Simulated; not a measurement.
# Co2TiSn, r2SCAN0: a self-consistent calculation at fixed positions

Program: an electronic-structure code (development build), plane waves with its own PAW datasets. The cell is a known structure type with other elements put in, at an estimated volume. It was generated, and needn't be a real material.

## Input

Lengths are in Å, energies in eV and positions fractional. Keys for the starting density, mixing and convergence are left out.

```yaml
crystal:
  lattice:
    - [0.0, 3.051457, 3.051457]
    - [3.051457, 0.0, 3.051457]
    - [3.051457, 3.051457, 0.0]
  atoms:
    - { symbol: Co, position: [0.25, 0.25, 0.25] }
    - { symbol: Co, position: [0.75, 0.75, 0.75] }
    - { symbol: Ti, position: [0.5, 0.5, 0.5] }
    - { symbol: Sn, position: [0.0, 0.0, 0.0] }
kpoints:
  mp_grid: { grid: [3, 3, 3], shift: [0, 0, 0] }
magnetization:
  spin_polarized: false
scf:
  occupations: { method: fermi_dirac }
hamiltonian:
  pseudopotentials: { kind: paw }
  xc: r2scan0
basis:
  ecutwfc: 500
```

## Result

The hybrid ran on the mesh above. Its free energy and density were then corrected to a 5×5×5 mesh, by adding the change that an r2SCAN run showed between the two meshes.

- Free energy: -18797.8608 eV per cell, -4699.4652 eV per atom (its zero depends on the PAW datasets)
- Valence electrons: 60
- k-points at the start of the run: 4
- Spin: not polarised

Electrons near each atom are the smooth valence density's integral over a sphere (radii in Å: Co 1.39, Ti 1.40, Sn 1.40). The spheres may overlap, only waves up to 11 Å⁻¹ are summed, and the values aren't ionic charges.

| Atom | Electrons |
|---|---|
| Co 1 | 16.87 |
| Co 2 | 16.87 |
| Ti 3 | 10.92 |
| Sn 4 | 12.59 |

Long-wave Fourier components of the smooth valence density, as its integral over the cell times exp(-iG·r), in electrons:

| h k l | d, Å | Re | Im |
|---|---|---|---|
| 0 0 1 | 3.523 | 1.16 | 0.00 |
| 0 1 0 | 3.523 | 1.16 | 0.00 |
| 1 0 0 | 3.523 | 1.16 | 0.00 |
| 1 1 1 | 3.523 | 1.16 | 0.00 |
| 0 1 1 | 3.051 | -10.1 | 0.00 |
| 1 0 1 | 3.051 | -10.1 | 0.00 |
| 1 1 0 | 3.051 | -10.1 | 0.00 |
| 0 1 -1 | 2.158 | 31.4 | 0.00 |
| 1 0 -1 | 2.158 | 31.4 | 0.00 |
| 1 1 2 | 2.158 | 31.4 | 0.00 |
| 1 2 1 | 2.158 | 31.4 | 0.00 |
| 1 -1 0 | 2.158 | 31.4 | 0.00 |
| 2 1 1 | 2.158 | 31.4 | 0.00 |
| 0 1 2 | 1.840 | 0.45 | 0.00 |

This state isn't known to be the ground state.
